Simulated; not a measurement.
# Ga12Fe4, a composed functional: a self-consistent calculation at fixed positions

Program: an electronic-structure code (development build), plane waves with its own PAW datasets. The cell is strained, with displaced atoms. It was generated, and needn't be a real material.

## Input

Lengths are in Å, energies in eV and positions fractional. Keys for the starting density, mixing and convergence are left out.

```yaml
crystal:
  lattice:
    - [6.372808, -0.001884, -0.079884]
    - [-0.001884, 6.430067, -0.075473]
    - [-0.083606, -0.07899, 6.798256]
  atoms:
    - { symbol: Ga, position: [0.148791, 0.136988, 0.245474] }
    - { symbol: Ga, position: [0.348423, 0.65466, 0.743074] }
    - { symbol: Ga, position: [0.856851, 0.847524, 0.229326] }
    - { symbol: Ga, position: [0.65779, 0.347654, 0.751212] }
    - { symbol: Ga, position: [0.666268, 0.345042, 0.265083] }
    - { symbol: Ga, position: [0.838356, 0.853983, 0.780814] }
    - { symbol: Ga, position: [0.337886, 0.655408, 0.257267] }
    - { symbol: Ga, position: [0.147957, 0.153442, 0.766867] }
    - { symbol: Ga, position: [0.486072, 0.020155, 0.004121] }
    - { symbol: Ga, position: [0.477338, 0.013572, 0.487675] }
    - { symbol: Ga, position: [0.002559, 0.482946, 0.506666] }
    - { symbol: Ga, position: [0.984857, 0.508136, 0.991244] }
    - { symbol: Fe, position: [0.860379, 0.151108, 0.987112] }
    - { symbol: Fe, position: [0.370395, 0.342752, 0.491413] }
    - { symbol: Fe, position: [0.16165, 0.822318, 0.013267] }
    - { symbol: Fe, position: [0.651261, 0.667058, 0.488296] }
kpoints:
  mp_grid: { grid: [3, 3, 3], shift: [0.0, 0.0, 0.0] }
magnetization:
  spin_polarized: false
scf:
  occupations: { method: gaussian, width: 0.0294 }
  lower_state_search: "off"
hamiltonian:
  pseudopotentials: { kind: paw }
  xc: { exchange: r2scan, correlation: pbe }
basis:
  ecutwfc: 500
```

## Result

- Free energy: -63416.2219 eV per cell, -3963.5139 eV per atom (its zero depends on the PAW datasets)
- Energy extrapolated to zero smearing: -63416.2219 eV per cell
- Valence electrons: 220
- k-points at the start of the run: 14
- Spin: not polarised

Electrons near each atom are the smooth valence density's integral over a sphere (radii in Å: Ga 1.40, Fe 1.40). The spheres may overlap, only waves up to 11 Å⁻¹ are summed, and the values aren't ionic charges.

| Atom | Electrons |
|---|---|
| Ga 1 | 12.05 |
| Ga 2 | 11.94 |
| Ga 3 | 12.02 |
| Ga 4 | 11.96 |
| Ga 5 | 11.97 |
| Ga 6 | 12.05 |
| Ga 7 | 12.06 |
| Ga 8 | 11.93 |
| Ga 9 | 11.94 |
| Ga 10 | 12.10 |
| Ga 11 | 11.91 |
| Ga 12 | 12.05 |
| Fe 13 | 16.08 |
| Fe 14 | 16.04 |
| Fe 15 | 16.12 |
| Fe 16 | 15.84 |

Long-wave Fourier components of the smooth valence density, as its integral over the cell times exp(-iG·r), in electrons:

| h k l | d, Å | Re | Im |
|---|---|---|---|
| 0 0 1 | 6.795 | 3.31 | -2.17 |
| 0 1 0 | 6.429 | 1.24 | -0.85 |
| 1 0 0 | 6.371 | 0.80 | -0.95 |
| 0 1 -1 | 4.726 | 29.6 | 5.61 |
| 1 0 -1 | 4.707 | 40.2 | -0.05 |
| 0 1 1 | 4.617 | 35.6 | 1.71 |
| 1 0 1 | 4.591 | 34.7 | 2.35 |
| 1 -1 0 | 4.528 | 0.10 | -4.06 |
| 1 1 0 | 4.523 | 5.75 | -1.50 |
| 1 1 -1 | 3.826 | 30.7 | 3.71 |
| 1 -1 -1 | 3.770 | -25.7 | 0.26 |
| 1 -1 1 | 3.766 | -35.2 | -0.08 |
| 1 1 1 | 3.707 | 30.9 | 1.78 |
| 0 0 2 | 3.398 | 11.3 | 8.99 |

This state isn't known to be the ground state.
